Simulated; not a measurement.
# Ru2O4, B3LYP: a self-consistent calculation at fixed positions

Program: an electronic-structure code (development build), plane waves with its own PAW datasets. The cell matches entry 2101930 of the Crystallography Open Database, at 0.977 times its volume per atom.

## Input

Lengths are in Å, energies in eV and positions fractional. Keys for the starting density, mixing and convergence are left out.

```yaml
crystal:
  lattice:
    - [4.45895245, 0.0, 0.0]
    - [0.0, 4.45895245, 0.0]
    - [0.0, 0.0, 3.08280203]
  atoms:
    - { symbol: Ru, position: [0.0, 0.0, 0.0] }
    - { symbol: Ru, position: [0.5, 0.5, 0.5] }
    - { symbol: O, position: [0.3056, 0.3056, 0.0] }
    - { symbol: O, position: [0.1944, 0.8056, 0.5] }
    - { symbol: O, position: [0.6944, 0.6944, 0.0] }
    - { symbol: O, position: [0.8056, 0.1944, 0.5] }
kpoints:
  mp_grid: { grid: [3, 3, 4], shift: [0, 0, 0] }
magnetization:
  spin_polarized: false
scf:
  occupations: { method: fermi_dirac }
hamiltonian:
  pseudopotentials: { kind: paw }
  xc: b3lyp
basis:
  ecutwfc: 420
```

## Result

The hybrid ran on the mesh above. Its free energy and density were then corrected to a 4×4×6 mesh, by adding the change that a BLYP run showed between the two meshes.

- Free energy: -14053.9608 eV per cell, -2342.3268 eV per atom (its zero depends on the PAW datasets)
- Valence electrons: 56
- k-points at the start of the run: 9
- Spin: not polarised

Electrons near each atom are the smooth valence density's integral over a sphere (radii in Å: Ru 1.40, O 0.95). The spheres may overlap, only waves up to 11 Å⁻¹ are summed, and the values aren't ionic charges.

| Atom | Electrons |
|---|---|
| Ru 1 | 15.95 |
| Ru 2 | 15.95 |
| O 3 | 5.80 |
| O 4 | 5.80 |
| O 5 | 5.80 |
| O 6 | 5.80 |

Long-wave Fourier components of the smooth valence density, as its integral over the cell times exp(-iG·r), in electrons:

| h k l | d, Å | Re | Im |
|---|---|---|---|
| 1 1 0 | 3.153 | 21.9 | 0.00 |
| 1 -1 0 | 3.153 | 21.9 | 0.00 |
| 0 1 1 | 2.536 | 10.6 | 0.00 |
| 0 1 -1 | 2.536 | 10.6 | 0.00 |
| 1 0 1 | 2.536 | 10.6 | 0.00 |
| 1 0 -1 | 2.536 | 10.6 | 0.00 |
| 0 2 0 | 2.229 | 3.12 | 0.00 |
| 2 0 0 | 2.229 | 3.12 | 0.00 |
| 1 1 1 | 2.204 | -11.9 | 0.00 |
| 1 1 -1 | 2.204 | -11.9 | 0.00 |
| 1 -1 1 | 2.204 | 11.9 | 0.00 |
| 1 -1 -1 | 2.204 | 11.9 | 0.00 |
| 1 2 0 | 1.994 | 7.39 | 0.00 |
| 1 -2 0 | 1.994 | -7.39 | 0.00 |

This state isn't known to be the ground state.
